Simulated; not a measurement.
# S4ZrBi3, PBE with spin-orbit coupling: a self-consistent calculation at fixed positions

Program: an electronic-structure code (development build), plane waves with its own PAW datasets. The cell is a known structure type with other elements put in, at an estimated volume. It was generated, and needn't be a real material.

## Input

Lengths are in Å, energies in eV and positions fractional. Keys for the starting density, mixing and convergence are left out.

```yaml
crystal:
  lattice:
    - [-3.897736, 3.897736, 3.897736]
    - [3.897736, -3.897736, 3.897736]
    - [3.897736, 3.897736, -3.897736]
  atoms:
    - { symbol: S, position: [0.334, 0.334, 0.334] }
    - { symbol: S, position: [0.666, 0.0, 0.0] }
    - { symbol: S, position: [0.0, 0.0, 0.666] }
    - { symbol: S, position: [0.0, 0.666, 0.0] }
    - { symbol: Zr, position: [0.0, 0.0, 0.0] }
    - { symbol: Bi, position: [0.0, 0.5, 0.5] }
    - { symbol: Bi, position: [0.5, 0.0, 0.5] }
    - { symbol: Bi, position: [0.5, 0.5, 0.0] }
kpoints:
  mp_grid: { grid: [3, 3, 3], shift: [0.5, 0.5, 0.5] }
magnetization:
  noncollinear: true
  spin_orbit: true
scf:
  occupations: { method: cold, width: 0.1167 }
hamiltonian:
  pseudopotentials: { kind: paw_fr }
  xc: pbe
basis:
  ecutwfc: 420
```

## Result

- Free energy: -45110.4180 eV per cell, -5638.8023 eV per atom (its zero depends on the PAW datasets)
- Energy extrapolated to zero smearing: -45110.4126 eV per cell
- Valence electrons: 81
- k-points at the start of the run: 4
- Spin: spinor wavefunctions, with every site's spin moment under 0.01 μB

Electrons near each atom are the smooth valence density's integral over a sphere (radii in Å: S 1.32, Zr 1.40, Bi 1.40). The spheres may overlap, only waves up to 11 Å⁻¹ are summed, and the values aren't ionic charges.

| Atom | Electrons |
|---|---|
| S 1 | 5.36 |
| S 2 | 5.36 |
| S 3 | 5.36 |
| S 4 | 5.36 |
| Zr 5 | 10.74 |
| Bi 6 | 12.64 |
| Bi 7 | 12.64 |
| Bi 8 | 12.64 |

Long-wave Fourier components of the smooth valence density, as its integral over the cell times exp(-iG·r), in electrons:

| h k l | d, Å | Re | Im |
|---|---|---|---|
| 0 0 1 | 5.512 | 2.14 | 0.00 |
| 0 1 0 | 5.512 | 2.14 | 0.00 |
| 0 1 -1 | 5.512 | 2.14 | 0.00 |
| 1 0 0 | 5.512 | 2.14 | 0.00 |
| 1 0 -1 | 5.512 | 2.14 | 0.00 |
| 1 -1 0 | 5.512 | 2.14 | 0.00 |
| 1 1 -1 | 3.898 | 29.8 | 0.00 |
| 1 -1 1 | 3.898 | 29.8 | 0.00 |
| 1 -1 -1 | 3.898 | 29.8 | 0.00 |
| 0 1 1 | 3.183 | -3.40 | 7.58 |
| 0 1 -2 | 3.183 | -3.40 | 7.58 |
| 0 2 -1 | 3.183 | -3.40 | -7.58 |
| 1 0 1 | 3.183 | -3.40 | 7.58 |
| 1 0 -2 | 3.183 | -3.40 | 7.58 |

This state isn't known to be the ground state.
